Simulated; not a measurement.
# S8Ba4Cd4, PBE: a self-consistent calculation at fixed positions

Program: an electronic-structure code (development build), plane waves with its own PAW datasets. The cell is a slab in vacuum. It was generated, and needn't be a real material.

## Input

Lengths are in Å, energies in eV and positions fractional. Keys for the starting density, mixing and convergence are left out.

```yaml
crystal:
  lattice:
    - [4.276275, 0.0, 0.0]
    - [0.234986, 14.822467, 0.0]
    - [0.0, 0.0, 19.768491]
  atoms:
    - { symbol: S, position: [0.242945, 0.280714, 0.231234] }
    - { symbol: S, position: [0.72936, 0.773242, 0.104783] }
    - { symbol: S, position: [0.325913, 0.240546, 0.032249] }
    - { symbol: S, position: [0.688972, 0.753697, 0.301932] }
    - { symbol: Ba, position: [0.715282, 0.360094, 0.131375] }
    - { symbol: Ba, position: [0.218622, 0.866589, 0.209133] }
    - { symbol: Ba, position: [0.700677, 0.156743, 0.305863] }
    - { symbol: Ba, position: [0.267058, 0.644408, 0.002823] }
    - { symbol: S, position: [0.682527, 0.020635, 0.164876] }
    - { symbol: S, position: [0.265951, 0.524337, 0.170144] }
    - { symbol: S, position: [0.764306, 0.501004, 0.354448] }
    - { symbol: S, position: [0.237367, 0.982011, 0.357568] }
    - { symbol: Cd, position: [0.168948, 0.124552, 0.112654] }
    - { symbol: Cd, position: [0.711325, 0.60446, 0.20126] }
    - { symbol: Cd, position: [0.251034, 0.428311, 0.287718] }
    - { symbol: Cd, position: [0.795735, 0.887041, 0.03599] }
kpoints:
  mp_grid: { grid: [4, 2, 1], shift: [0.0, 0.5, 0.0] }
magnetization:
  spin_polarized: false
scf:
  occupations: { method: fermi_dirac, width: 0.1136 }
  lower_state_search: "off"
hamiltonian:
  pseudopotentials: { kind: paw }
  xc: pbe
basis:
  ecutwfc: 420
```

## Result

- Free energy: -64041.9000 eV per cell, -4002.6188 eV per atom (its zero depends on the PAW datasets)
- Energy extrapolated to zero smearing: -64041.6282 eV per cell
- Valence electrons: 168
- k-points at the start of the run: 4
- Spin: not polarised

Electrons near each atom are the smooth valence density's integral over a sphere (radii in Å: S 1.32, Ba 1.40, Cd 1.40). The spheres may overlap, only waves up to 11 Å⁻¹ are summed, and the values aren't ionic charges.

| Atom | Electrons |
|---|---|
| S 1 | 5.36 |
| S 2 | 5.41 |
| S 3 | 5.16 |
| S 4 | 4.96 |
| Ba 5 | 7.35 |
| Ba 6 | 7.33 |
| Ba 7 | 7.30 |
| Ba 8 | 7.28 |
| S 9 | 5.18 |
| S 10 | 5.36 |
| S 11 | 5.00 |
| S 12 | 4.97 |
| Cd 13 | 18.59 |
| Cd 14 | 18.64 |
| Cd 15 | 18.67 |
| Cd 16 | 18.79 |

Long-wave Fourier components of the smooth valence density, as its integral over the cell times exp(-iG·r), in electrons:

| h k l | d, Å | Re | Im |
|---|---|---|---|
| 0 0 1 | 19.768 | 58.5 | -117 |
| 0 1 0 | 14.822 | -4.27 | 2.57 |
| 0 1 1 | 11.859 | 10.1 | 23.4 |
| 0 1 -1 | 11.859 | 21.1 | -4.03 |
| 0 0 2 | 9.884 | -30.5 | -41.5 |
| 0 1 2 | 8.223 | 32.8 | -2.76 |
| 0 1 -2 | 8.223 | 29.2 | 24.1 |
| 0 2 0 | 7.411 | 11.7 | -1.29 |
| 0 2 1 | 6.940 | -13.5 | -18.7 |
| 0 2 -1 | 6.940 | -7.27 | 10.2 |
| 0 0 3 | 6.590 | 8.70 | -2.14 |
| 0 1 3 | 6.021 | 0.13 | -30.3 |
| 0 1 -3 | 6.021 | 8.28 | 36.8 |
| 0 2 2 | 5.929 | -28.1 | 12.4 |

This state isn't known to be the ground state.
